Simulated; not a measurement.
# Pt3La, ωPBEh: a self-consistent calculation at fixed positions

Program: an electronic-structure code (development build), plane waves with its own PAW datasets. The cell is strained, with displaced atoms. It was generated, and needn't be a real material.

## Input

Lengths are in Å, energies in eV and positions fractional. Keys for the starting density, mixing and convergence are left out.

```yaml
crystal:
  lattice:
    - [4.243483, 0.020454, 0.010209]
    - [0.020454, 4.141688, -0.017441]
    - [0.010209, -0.017441, 4.178209]
  atoms:
    - { symbol: Pt, position: [0.022946, 0.507595, 0.521279] }
    - { symbol: Pt, position: [0.535948, 0.978561, 0.515062] }
    - { symbol: Pt, position: [0.497525, 0.471684, 0.990248] }
    - { symbol: La, position: [0.953374, 0.026015, 0.002153] }
kpoints:
  mp_grid: { grid: [3, 3, 3], shift: [0, 0, 0] }
magnetization:
  spin_polarized: false
scf:
  occupations: { method: fermi_dirac }
hamiltonian:
  pseudopotentials: { kind: paw }
  xc: wpbeh
basis:
  ecutwfc: 420
```

## Result

The hybrid ran on the mesh above. Its free energy and density were then corrected to a 4×4×4 mesh, by adding the change that a PBE run showed between the two meshes.

- Free energy: -43794.8272 eV per cell, -10948.7068 eV per atom (its zero depends on the PAW datasets)
- Valence electrons: 65
- k-points at the start of the run: 14
- Spin: not polarised

Electrons near each atom are the smooth valence density's integral over a sphere (radii in Å: Pt 1.40, La 1.40). The spheres may overlap, only waves up to 11 Å⁻¹ are summed, and the values aren't ionic charges.

| Atom | Electrons |
|---|---|
| Pt 1 | 17.03 |
| Pt 2 | 17.05 |
| Pt 3 | 17.06 |
| La 4 | 8.52 |

Long-wave Fourier components of the smooth valence density, as its integral over the cell times exp(-iG·r), in electrons:

| h k l | d, Å | Re | Im |
|---|---|---|---|
| 1 0 0 | 4.243 | -7.53 | 2.78 |
| 0 0 1 | 4.178 | -7.32 | 3.90 |
| 0 1 0 | 4.141 | -7.46 | -0.97 |
| 1 0 1 | 2.985 | -7.15 | -0.17 |
| 1 1 0 | 2.978 | -6.86 | 5.67 |
| 1 0 -1 | 2.970 | -7.12 | 0.36 |
| 0 1 -1 | 2.954 | -6.56 | -3.37 |
| 1 -1 0 | 2.949 | -6.65 | 4.79 |
| 0 1 1 | 2.929 | -6.73 | -5.56 |
| 1 1 -1 | 2.428 | 28.2 | 1.03 |
| 1 1 1 | 2.422 | 27.3 | -1.89 |
| 1 -1 1 | 2.420 | 26.8 | -5.54 |
| 1 -1 -1 | 2.399 | 27.0 | -2.69 |
| 2 0 0 | 2.122 | 21.5 | -3.97 |

This state isn't known to be the ground state.
